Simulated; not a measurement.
# F11Hf2VNa, PBE: a self-consistent calculation at fixed positions

Program: an electronic-structure code (development build), plane waves with its own PAW datasets. The cell is a slab in vacuum. It was generated, and needn't be a real material.

## Input

Lengths are in Å, energies in eV and positions fractional. Keys for the starting density, mixing and convergence are left out.

```yaml
crystal:
  lattice:
    - [8.059859, 0.0, 0.0]
    - [0.692378, 5.799303, 0.0]
    - [0.0, 0.0, 21.68832626]
  atoms:
    - { symbol: F, position: [0.846091, 0.273648, 0.42063733] }
    - { symbol: F, position: [0.859678, 0.998397, 0.5750851] }
    - { symbol: Hf, position: [0.688878, 0.609716, 0.43333827] }
    - { symbol: Hf, position: [0.037398, 0.72362, 0.55215389] }
    - { symbol: V, position: [0.347319, 0.12812, 0.48927333] }
    - { symbol: F, position: [0.191424, 0.832398, 0.6080841] }
    - { symbol: F, position: [0.553454, 0.363933, 0.4828598] }
    - { symbol: F, position: [0.28223, 0.205384, 0.39191591] }
    - { symbol: F, position: [0.168533, 0.931611, 0.48810267] }
    - { symbol: F, position: [0.405889, 0.075454, 0.59265622] }
    - { symbol: F, position: [0.793545, 0.526072, 0.53661686] }
    - { symbol: F, position: [0.887911, 0.750384, 0.44387091] }
    - { symbol: Na, position: [0.665804, 0.303919, 0.60416952] }
    - { symbol: F, position: [0.158196, 0.424482, 0.50774588] }
    - { symbol: F, position: [0.547419, 0.890128, 0.46263531] }
kpoints:
  mp_grid: { grid: [3, 3, 1], shift: [0.0, 0.5, 0.0] }
magnetization:
  spin_polarized: true
scf:
  occupations: { method: fermi_dirac }
hamiltonian:
  pseudopotentials: { kind: paw }
  xc: pbe
efield:
  axis: 3
  dipole_correction: true
  amplitude: 0.193
basis:
  ecutwfc: 420
```

## Result

- Free energy: -44744.6721 eV per cell, -2982.9781 eV per atom (its zero depends on the PAW datasets)
- Energy extrapolated to zero smearing: -44744.5800 eV per cell
- Valence electrons: 151
- k-points at the start of the run: 5
- Spin: collinear
- Total spin moment of the cell: about 3.0 μB

Electrons near each atom are the smooth valence density's integral over a sphere (radii in Å: F 0.96, Hf 1.40, V 1.40, Na 1.40). The spheres may overlap, only waves up to 11 Å⁻¹ are summed, and the values aren't ionic charges. The spin moments are the program's own, from other spheres that don't overlap.

| Atom | Electrons | Spin moment, μB |
|---|---|---|
| F 1 | 6.62 | -0.01 |
| F 2 | 6.68 | 0.00 |
| Hf 3 | 23.98 | 0.07 |
| Hf 4 | 23.91 | 0.03 |
| V 5 | 11.84 | 1.84 |
| F 6 | 6.71 | 0.00 |
| F 7 | 6.68 | 0.00 |
| F 8 | 6.59 | -0.04 |
| F 9 | 6.70 | 0.01 |
| F 10 | 6.62 | -0.01 |
| F 11 | 6.67 | 0.00 |
| F 12 | 6.74 | 0.00 |
| Na 13 | 8.17 | 0.00 |
| F 14 | 6.68 | 0.00 |
| F 15 | 6.74 | 0.00 |

Long-wave Fourier components of the smooth valence density, as its integral over the cell times exp(-iG·r), in electrons:

| h k l | d, Å | Re | Im |
|---|---|---|---|
| 0 0 1 | 21.688 | -138 | 2.47 |
| 0 0 2 | 10.844 | 102 | -2.94 |
| 1 0 0 | 8.003 | 8.10 | 11.3 |
| 1 0 1 | 7.508 | 0.37 | -1.30 |
| 1 0 -1 | 7.508 | -16.4 | -19.0 |
| 0 0 3 | 7.229 | -56.3 | 0.47 |
| 1 0 2 | 6.439 | -8.03 | -10.6 |
| 1 0 -2 | 6.439 | 23.1 | 23.4 |
| 0 1 0 | 5.799 | -4.55 | 16.9 |
| 0 1 1 | 5.603 | 1.24 | -8.40 |
| 0 1 -1 | 5.603 | 8.95 | -25.4 |
| 0 0 4 | 5.422 | 13.2 | 4.34 |
| 1 0 3 | 5.365 | 14.4 | 24.2 |
| 1 0 -3 | 5.365 | -26.4 | -23.5 |

This state isn't known to be the ground state.
